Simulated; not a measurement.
# Sr2Si2, a composed functional: a self-consistent calculation at fixed positions

Program: an electronic-structure code (development build), plane waves with its own PAW datasets. The cell is disordered. It was generated, and needn't be a real material.

## Input

Lengths are in Å, energies in eV and positions fractional. Keys for the starting density, mixing and convergence are left out.

```yaml
crystal:
  lattice:
    - [5.532188, -0.543974, -0.340485]
    - [0.421305, 5.402963, 0.240841]
    - [-0.557518, 1.274722, 3.799068]
  atoms:
    - { symbol: Sr, position: [0.152845, 0.371947, 0.494837] }
    - { symbol: Sr, position: [0.785119, 0.949188, 0.983718] }
    - { symbol: Si, position: [0.704887, 0.543724, 0.645911] }
    - { symbol: Si, position: [0.566996, 0.343344, 0.18989] }
kpoints:
  mp_grid: { grid: [4, 4, 5], shift: [0.5, 0.0, 0.0] }
magnetization:
  spin_polarized: false
scf:
  occupations: { method: fermi_dirac }
  lower_state_search: "off"
hamiltonian:
  pseudopotentials: { kind: paw }
  xc: { exchange: { rpbe: 0.64, b88: 0.36 }, correlation: pbesol }
basis:
  ecutwfc: 420
```

## Result

- Free energy: -8402.9518 eV per cell, -2100.7380 eV per atom (its zero depends on the PAW datasets)
- Energy extrapolated to zero smearing: -8402.9116 eV per cell
- Valence electrons: 28
- k-points at the start of the run: 40
- Spin: not polarised

Electrons near each atom are the smooth valence density's integral over a sphere (radii in Å: Sr 1.40, Si 1.40). The spheres may overlap, only waves up to 11 Å⁻¹ are summed, and the values aren't ionic charges.

| Atom | Electrons |
|---|---|
| Sr 1 | 8.15 |
| Sr 2 | 8.19 |
| Si 3 | 3.47 |
| Si 4 | 3.43 |

Long-wave Fourier components of the smooth valence density, as its integral over the cell times exp(-iG·r), in electrons:

| h k l | d, Å | Re | Im |
|---|---|---|---|
| 1 0 0 | 5.417 | 2.49 | 5.14 |
| 0 1 0 | 5.083 | -2.28 | -4.46 |
| 1 1 0 | 3.822 | -4.93 | 6.00 |
| 0 0 1 | 3.695 | -0.54 | 0.14 |
| 0 1 1 | 3.656 | 7.76 | 5.10 |
| 1 -1 0 | 3.600 | 5.05 | 7.38 |
| 1 0 -1 | 3.446 | -0.86 | 7.70 |
| 1 -1 -1 | 3.331 | 1.91 | -1.01 |
| 1 1 1 | 2.798 | 4.74 | 3.73 |
| 1 0 1 | 2.768 | -2.50 | 7.72 |
| 2 0 0 | 2.708 | -5.37 | -2.72 |
| 0 1 -1 | 2.590 | 7.37 | 3.42 |
| 0 2 1 | 2.550 | 3.33 | -0.36 |
| 0 2 0 | 2.542 | 2.92 | 6.28 |

This state isn't known to be the ground state.
